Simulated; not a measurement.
# BGa2Er3Ta3, r2SCAN: a self-consistent calculation at fixed positions

Program: an electronic-structure code (development build), plane waves with its own PAW datasets. The cell is a known structure type with other elements put in, then strained and with its atoms displaced. It was generated, and needn't be a real material.

## Input

Lengths are in Å, energies in eV and positions fractional. Keys for the starting density, mixing and convergence are left out.

```yaml
crystal:
  lattice:
    - [3.431482, 5.980679, 0.111085]
    - [-3.301923, 5.905879, 0.140302]
    - [-0.017815, 0.088497, 4.184979]
  atoms:
    - { symbol: B, position: [0.001149, 0.998972, 0.463577] }
    - { symbol: Ga, position: [0.328085, 0.287173, 0.023613] }
    - { symbol: Ga, position: [0.67832, 0.640646, 0.986696] }
    - { symbol: Er, position: [0.560878, 0.437261, 0.4999] }
    - { symbol: Er, position: [0.431816, 0.996519, 0.48083] }
    - { symbol: Er, position: [0.012068, 0.548103, 0.505484] }
    - { symbol: Ta, position: [0.283819, 0.722163, 0.972096] }
    - { symbol: Ta, position: [0.742092, 0.008319, 0.992345] }
    - { symbol: Ta, position: [0.010166, 0.238491, 0.988627] }
kpoints:
  mp_grid: { grid: [3, 3, 4], shift: [0.5, 0.5, 0.0] }
magnetization:
  spin_polarized: false
scf:
  occupations: { method: gaussian, width: 0.024 }
  lower_state_search: standard
hamiltonian:
  pseudopotentials: { kind: paw }
  xc: r2scan
basis:
  ecutwfc: 500
```

## Result

- Free energy: -73856.0943 eV per cell, -8206.2327 eV per atom (its zero depends on the PAW datasets)
- Energy extrapolated to zero smearing: -73856.0843 eV per cell
- Valence electrons: 134
- k-points at the start of the run: 19
- Spin: not polarised

Electrons near each atom are the smooth valence density's integral over a sphere (radii in Å: B 1.15, Ga 1.40, Er 1.40, Ta 1.40). The spheres may overlap, only waves up to 11 Å⁻¹ are summed, and the values aren't ionic charges.

| Atom | Electrons |
|---|---|
| B 1 | 2.39 |
| Ga 2 | 12.85 |
| Ga 3 | 12.71 |
| Er 4 | 20.24 |
| Er 5 | 20.23 |
| Er 6 | 20.14 |
| Ta 7 | 11.19 |
| Ta 8 | 11.13 |
| Ta 9 | 11.33 |

Long-wave Fourier components of the smooth valence density, as its integral over the cell times exp(-iG·r), in electrons:

| h k l | d, Å | Re | Im |
|---|---|---|---|
| 1 1 0 | 5.938 | -16.5 | -4.38 |
| 1 0 0 | 5.913 | -16.5 | -2.57 |
| 0 1 0 | 5.801 | -15.0 | -4.29 |
| 0 0 1 | 4.182 | -6.03 | -0.06 |
| 1 1 1 | 3.490 | 8.49 | 0.95 |
| 2 1 0 | 3.446 | -8.06 | 13.2 |
| 0 1 1 | 3.440 | 7.72 | -4.33 |
| 1 0 1 | 3.436 | 6.45 | 4.30 |
| 1 0 -1 | 3.394 | 10.0 | -0.61 |
| 1 2 0 | 3.380 | -5.16 | -0.80 |
| 1 -1 0 | 3.366 | -4.60 | -7.87 |
| 1 1 -1 | 3.353 | 6.39 | -4.80 |
| 0 1 -1 | 3.347 | 13.3 | 1.33 |
| 2 2 0 | 2.969 | 24.0 | -0.96 |

This state isn't known to be the ground state.
